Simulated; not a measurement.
# As8, a composed functional: a self-consistent calculation at fixed positions

Program: an electronic-structure code (development build), plane waves with its own PAW datasets. The cell is strained, with displaced atoms. It was generated, and needn't be a real material.

## Input

Lengths are in Å, energies in eV and positions fractional. Keys for the starting density, mixing and convergence are left out.

```yaml
crystal:
  lattice:
    - [5.641532, 3.233392, -0.117267]
    - [-3.70537, 2.184757, -3.405222]
    - [-0.035405, 4.24696, 3.367101]
  atoms:
    - { symbol: As, position: [0.289191, 0.435025, 0.075534] }
    - { symbol: As, position: [0.279147, 0.879334, 0.594377] }
    - { symbol: As, position: [0.766423, 0.145345, 0.830472] }
    - { symbol: As, position: [0.753386, 0.657398, 0.345517] }
    - { symbol: As, position: [0.255818, 0.335885, 0.660326] }
    - { symbol: As, position: [0.207147, 0.849172, 0.16927] }
    - { symbol: As, position: [0.715381, 0.082346, 0.410052] }
    - { symbol: As, position: [0.749053, 0.615224, 0.902293] }
kpoints:
  mp_grid: { grid: [2, 2, 2], shift: [0, 0, 0] }
magnetization:
  spin_polarized: false
scf:
  occupations: { method: gaussian, width: 0.016 }
hamiltonian:
  pseudopotentials: { kind: paw }
  xc: { preset: r2scan0, exx: 0.377 }
basis:
  ecutwfc: 500
```

## Result

The hybrid ran on the mesh above. Its free energy and density were then corrected to a 3×4×4 mesh, by adding the change that an r2SCAN run showed between the two meshes.

- Free energy: -38905.2491 eV per cell, -4863.1561 eV per atom (its zero depends on the PAW datasets)
- Valence electrons: 120
- k-points at the start of the run: 8
- Spin: not polarised

Electrons near each atom are the smooth valence density's integral over a sphere (radii in Å: As 1.40). The spheres may overlap, only waves up to 11 Å⁻¹ are summed, and the values aren't ionic charges.

| Atom | Electrons |
|---|---|
| As 1 | 14.12 |
| As 2 | 14.07 |
| As 3 | 13.97 |
| As 4 | 14.14 |
| As 5 | 14.05 |
| As 6 | 14.04 |
| As 7 | 14.17 |
| As 8 | 14.04 |

Long-wave Fourier components of the smooth valence density, as its integral over the cell times exp(-iG·r), in electrons:

| h k l | d, Å | Re | Im |
|---|---|---|---|
| 1 0 0 | 5.585 | -3.84 | 0.68 |
| 0 1 0 | 5.065 | 0.75 | 5.75 |
| 0 0 1 | 5.012 | -1.18 | 2.07 |
| 1 -1 0 | 4.754 | 1.81 | 0.37 |
| 1 0 1 | 4.710 | 3.80 | -1.74 |
| 1 -1 1 | 3.960 | 1.06 | -0.40 |
| 0 1 1 | 3.720 | 0.05 | 0.05 |
| 0 1 -1 | 3.423 | -34.4 | 0.66 |
| 1 1 0 | 3.197 | 1.25 | 5.67 |
| 1 0 -1 | 3.183 | 2.96 | -0.05 |
| 1 -1 -1 | 3.096 | 14.0 | -0.12 |
| 1 1 1 | 3.096 | 6.30 | 0.02 |
| 2 -1 1 | 3.066 | 12.8 | -0.64 |
| 2 -1 0 | 2.966 | -2.91 | -3.60 |

This state isn't known to be the ground state.
